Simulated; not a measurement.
# KAlS2O8, a composed functional: a self-consistent calculation at fixed positions

Program: an electronic-structure code (development build), plane waves with its own PAW datasets. The cell is a known structure type with other elements put in, at an estimated volume, with no exact symmetry. It was generated, and needn't be a real material.

## Input

Lengths are in Å, energies in eV and positions fractional. Keys for the starting density, mixing and convergence are left out.

```yaml
crystal:
  lattice:
    - [4.63800258, 0.01315094, -0.03714512]
    - [-2.30761211, 3.99645086, 0.04517294]
    - [-0.06282917, 0.05195418, 7.80337987]
  atoms:
    - { symbol: K, position: [0.925505, 0.939266, 0.003423] }
    - { symbol: Al, position: [0.019533, 0.970159, 0.490516] }
    - { symbol: S, position: [0.319165, 0.684395, 0.229067] }
    - { symbol: S, position: [0.727225, 0.328977, 0.793673] }
    - { symbol: O, position: [0.321562, 0.678019, 0.01679] }
    - { symbol: O, position: [0.671599, 0.306755, 0.990386] }
    - { symbol: O, position: [0.292975, 0.287329, 0.317133] }
    - { symbol: O, position: [0.631608, 0.965832, 0.319678] }
    - { symbol: O, position: [0.982852, 0.671102, 0.310707] }
    - { symbol: O, position: [0.376197, 0.358758, 0.682154] }
    - { symbol: O, position: [0.989092, 0.653166, 0.648175] }
    - { symbol: O, position: [0.714375, 0.978532, 0.695642] }
kpoints:
  mp_grid: { grid: [5, 5, 3], shift: [0.0, 0.5, 0.0] }
magnetization:
  spin_polarized: false
scf:
  occupations: { method: gaussian, width: 0.1211 }
  lower_state_search: "off"
hamiltonian:
  pseudopotentials: { kind: paw }
  xc: { exchange: r2scan, correlation: pbesol }
basis:
  ecutwfc: 500
```

## Result

- Free energy: -8455.2401 eV per cell, -704.6033 eV per atom (its zero depends on the PAW datasets)
- Energy extrapolated to zero smearing: -8455.2401 eV per cell
- Valence electrons: 72
- k-points at the start of the run: 38
- Spin: not polarised

Electrons near each atom are the smooth valence density's integral over a sphere (radii in Å: K 1.40, Al 1.40, S 1.32, O 0.95). The spheres may overlap, only waves up to 11 Å⁻¹ are summed, and the values aren't ionic charges.

| Atom | Electrons |
|---|---|
| K 1 | 7.99 |
| Al 2 | 2.57 |
| S 3 | 7.11 |
| S 4 | 6.56 |
| O 5 | 5.67 |
| O 6 | 5.77 |
| O 7 | 5.62 |
| O 8 | 5.82 |
| O 9 | 5.77 |
| O 10 | 5.52 |
| O 11 | 5.70 |
| O 12 | 5.58 |

Long-wave Fourier components of the smooth valence density, as the integral over the cell of the density times exp(-iG·r), in electrons:

| h k l | d, Å | Re | Im |
|---|---|---|---|
| 0 0 1 | 7.802 | 4.61 | -1.14 |
| 1 0 0 | 4.023 | 0.55 | 3.92 |
| 0 1 0 | 4.003 | 0.01 | 3.86 |
| 1 -1 0 | 4.003 | -1.52 | 0.51 |
| 0 0 2 | 3.901 | -8.01 | -0.57 |
| 1 -1 -1 | 3.591 | -5.63 | 0.74 |
| 1 0 -1 | 3.586 | 7.05 | 2.84 |
| 0 1 1 | 3.581 | 7.15 | -1.40 |
| 1 0 1 | 3.565 | -9.13 | 3.00 |
| 0 1 -1 | 3.542 | -4.71 | 2.20 |
| 1 -1 1 | 3.532 | 0.59 | 2.92 |
| 1 -1 -2 | 2.823 | -0.98 | -0.52 |
| 0 1 2 | 2.813 | 5.21 | 4.06 |
| 1 0 -2 | 2.811 | 4.33 | 2.59 |

This state isn't known to be the ground state.
